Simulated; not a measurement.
# Au2InNd, PBE: a self-consistent calculation at fixed positions

Program: an electronic-structure code (development build), plane waves with its own PAW datasets. The cell is strained, with displaced atoms. It was generated, and needn't be a real material.

## Input

Lengths are in Å, energies in eV and positions fractional. Keys for the starting density, mixing and convergence are left out.

```yaml
crystal:
  lattice:
    - [0.001863, 3.537817, 3.501491]
    - [3.594716, -0.035799, 3.539154]
    - [3.590741, 3.571505, -0.031824]
  atoms:
    - { symbol: Au, position: [0.231525, 0.191396, 0.311046] }
    - { symbol: Au, position: [0.775114, 0.766675, 0.745301] }
    - { symbol: In, position: [0.926354, 0.97144, 0.10173] }
    - { symbol: Nd, position: [0.43207, 0.521686, 0.500566], spin: 3.0 }
kpoints:
  mp_grid: { grid: [5, 4, 4], shift: [0.0, 0.0, 0.0] }
magnetization:
  spin_polarized: true
scf:
  occupations: { method: fermi_dirac }
hamiltonian:
  pseudopotentials: { kind: paw }
  xc: pbe
basis:
  ecutwfc: 420
```

## Result

- Free energy: -39229.3316 eV per cell, -9807.3329 eV per atom (its zero depends on the PAW datasets)
- Energy extrapolated to zero smearing: -39229.2518 eV per cell
- Valence electrons: 65
- k-points at the start of the run: 42
- Spin: collinear
- Total spin moment of the cell: about 3.4 μB

Electrons near each atom are the smooth valence density's integral over a sphere (radii in Å: Au 1.40, In 1.40, Nd 1.40). The spheres may overlap, only waves up to 11 Å⁻¹ are summed, and the values aren't ionic charges. The spin moments are the program's own, from other spheres that don't overlap.

| Atom | Electrons | Spin moment, μB |
|---|---|---|
| Au 1 | 17.90 | 0.00 |
| Au 2 | 17.92 | 0.00 |
| In 3 | 11.48 | 0.00 |
| Nd 4 | 11.66 | 3.18 |

Long-wave Fourier components of the smooth valence density, as the integral over the cell of the density times exp(-iG·r), in electrons:

| h k l | d, Å | Re | Im |
|---|---|---|---|
| 0 1 0 | 4.148 | 7.15 | 3.85 |
| 0 0 1 | 4.142 | -7.33 | -4.60 |
| 1 1 1 | 4.093 | -3.97 | -2.20 |
| 1 0 0 | 4.090 | 4.24 | 0.38 |
| 0 1 1 | 3.592 | -11.2 | -3.77 |
| 1 0 1 | 3.572 | -10.5 | 7.08 |
| 1 1 0 | 3.536 | -10.2 | 4.67 |
| 0 1 -1 | 2.538 | 26.4 | 9.40 |
| 1 -1 0 | 2.534 | 29.8 | 1.47 |
| 1 1 2 | 2.532 | 29.1 | -7.06 |
| 1 2 1 | 2.522 | 29.3 | 3.10 |
| 1 0 -1 | 2.518 | 25.7 | 10.6 |
| 2 1 1 | 2.489 | 27.6 | 4.42 |
| 0 2 1 | 2.167 | -2.78 | -0.79 |

This state isn't known to be the ground state. An open f shell has many self-consistent states, and a run often ends in a higher one.
